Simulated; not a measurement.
# Cl16Cu4Si7B, r2SCAN: a self-consistent calculation at fixed positions

Program: an electronic-structure code (development build), plane waves with its own PAW datasets. The cell is a crystal's, with a point defect. It was generated, and needn't be a real material.

## Input

Lengths are in Å, energies in eV and positions fractional. Keys for the starting density, mixing and convergence are left out.

```yaml
crystal:
  lattice:
    - [-0.054915, 6.520827, -0.078459]
    - [6.941753, -3.241327, -6.566953]
    - [-6.950444, 3.398028, -6.654805]
  atoms:
    - { symbol: Cl, position: [0.144522, 0.642509, 0.341644] }
    - { symbol: Cl, position: [0.135531, 0.140608, 0.851525] }
    - { symbol: Cl, position: [0.355601, 0.095381, 0.407178] }
    - { symbol: Cl, position: [0.355917, 0.596405, 0.900849] }
    - { symbol: Cl, position: [0.846937, 0.858296, 0.161137] }
    - { symbol: Cl, position: [0.86828, 0.351262, 0.649842] }
    - { symbol: Cl, position: [0.657506, 0.393269, 0.095569] }
    - { symbol: Cl, position: [0.646862, 0.905638, 0.595889] }
    - { symbol: Cl, position: [0.241045, 0.387799, 0.379935] }
    - { symbol: Cl, position: [0.222744, 0.877336, 0.885992] }
    - { symbol: Cl, position: [0.266985, 0.128957, 0.137355] }
    - { symbol: Cl, position: [0.27101, 0.635912, 0.629011] }
    - { symbol: Cl, position: [0.765637, 0.114302, 0.122277] }
    - { symbol: Cl, position: [0.76875, 0.625162, 0.614419] }
    - { symbol: Cl, position: [0.719402, 0.358045, 0.373537] }
    - { symbol: Cl, position: [0.729082, 0.878499, 0.869609] }
    - { symbol: Cu, position: [0.999317, 0.994887, 0.995281] }
    - { symbol: Cu, position: [0.982433, 0.491199, 0.503378] }
    - { symbol: Cu, position: [0.494988, 0.250345, 0.260522] }
    - { symbol: Cu, position: [0.493616, 0.754132, 0.744111] }
    - { symbol: Si, position: [0.352228, 0.864208, 0.150984] }
    - { symbol: Si, position: [0.360317, 0.36045, 0.628999] }
    - { symbol: B, position: [0.122303, 0.384873, 0.106309] }
    - { symbol: Si, position: [0.115122, 0.888949, 0.613424] }
    - { symbol: Si, position: [0.628539, 0.641076, 0.346131] }
    - { symbol: Si, position: [0.647998, 0.140394, 0.850383] }
    - { symbol: Si, position: [0.86428, 0.110156, 0.390885] }
    - { symbol: Si, position: [0.842593, 0.598495, 0.901161] }
kpoints:
  mp_grid: { grid: [3, 2, 2], shift: [0.0, 0.5, 0.0] }
magnetization:
  spin_polarized: false
scf:
  occupations: { method: cold, width: 0.0579 }
  lower_state_search: "off"
hamiltonian:
  pseudopotentials: { kind: paw }
  xc: r2scan
basis:
  ecutwfc: 500
```

## Result

- Free energy: -48481.3279 eV per cell, -1731.4760 eV per atom (its zero depends on the PAW datasets)
- Energy extrapolated to zero smearing: -48481.3270 eV per cell
- Valence electrons: 219
- k-points at the start of the run: 6
- Spin: not polarised

Electrons near each atom are the smooth valence density's integral over a sphere (radii in Å: Cl 1.28, Cu 1.40, Si 1.40, B 1.15). The spheres may overlap, only waves up to 11 Å⁻¹ are summed, and the values aren't ionic charges.

| Atom | Electrons |
|---|---|
| Cl 1 | 6.25 |
| Cl 2 | 6.38 |
| Cl 3 | 6.30 |
| Cl 4 | 6.23 |
| Cl 5 | 6.30 |
| Cl 6 | 6.39 |
| Cl 7 | 6.26 |
| Cl 8 | 6.31 |
| Cl 9 | 6.33 |
| Cl 10 | 6.39 |
| Cl 11 | 6.28 |
| Cl 12 | 6.32 |
| Cl 13 | 6.32 |
| Cl 14 | 6.33 |
| Cl 15 | 6.37 |
| Cl 16 | 6.29 |
| Cu 17 | 19.67 |
| Cu 18 | 19.48 |
| Cu 19 | 19.45 |
| Cu 20 | 19.33 |
| Si 21 | 2.42 |
| Si 22 | 2.42 |
| B 23 | 1.76 |
| Si 24 | 2.44 |
| Si 25 | 2.44 |
| Si 26 | 2.43 |
| Si 27 | 2.45 |
| Si 28 | 2.42 |

Long-wave Fourier components of the smooth valence density, as its integral over the cell times exp(-iG·r), in electrons:

| h k l | d, Å | Re | Im |
|---|---|---|---|
| 0 0 1 | 9.563 | -3.11 | 0.22 |
| 0 1 0 | 9.553 | 2.42 | -0.47 |
| 0 1 -1 | 6.918 | 99.7 | 1.90 |
| 0 1 1 | 6.609 | 0.48 | 2.67 |
| 1 -1 1 | 5.936 | -1.01 | -0.74 |
| 1 0 1 | 5.903 | 2.83 | 0.91 |
| 1 0 0 | 5.859 | 0.12 | 1.86 |
| 1 -1 0 | 5.792 | -0.95 | -0.18 |
| 0 0 2 | 4.781 | 0.17 | 1.46 |
| 0 2 0 | 4.776 | 2.07 | 3.62 |
| 1 -1 2 | 4.526 | 3.63 | -0.16 |
| 1 -2 1 | 4.473 | -2.20 | -0.14 |
| 1 0 2 | 4.466 | 78.7 | 1.66 |
| 1 1 0 | 4.456 | 1.48 | -1.17 |

This state isn't known to be the ground state.
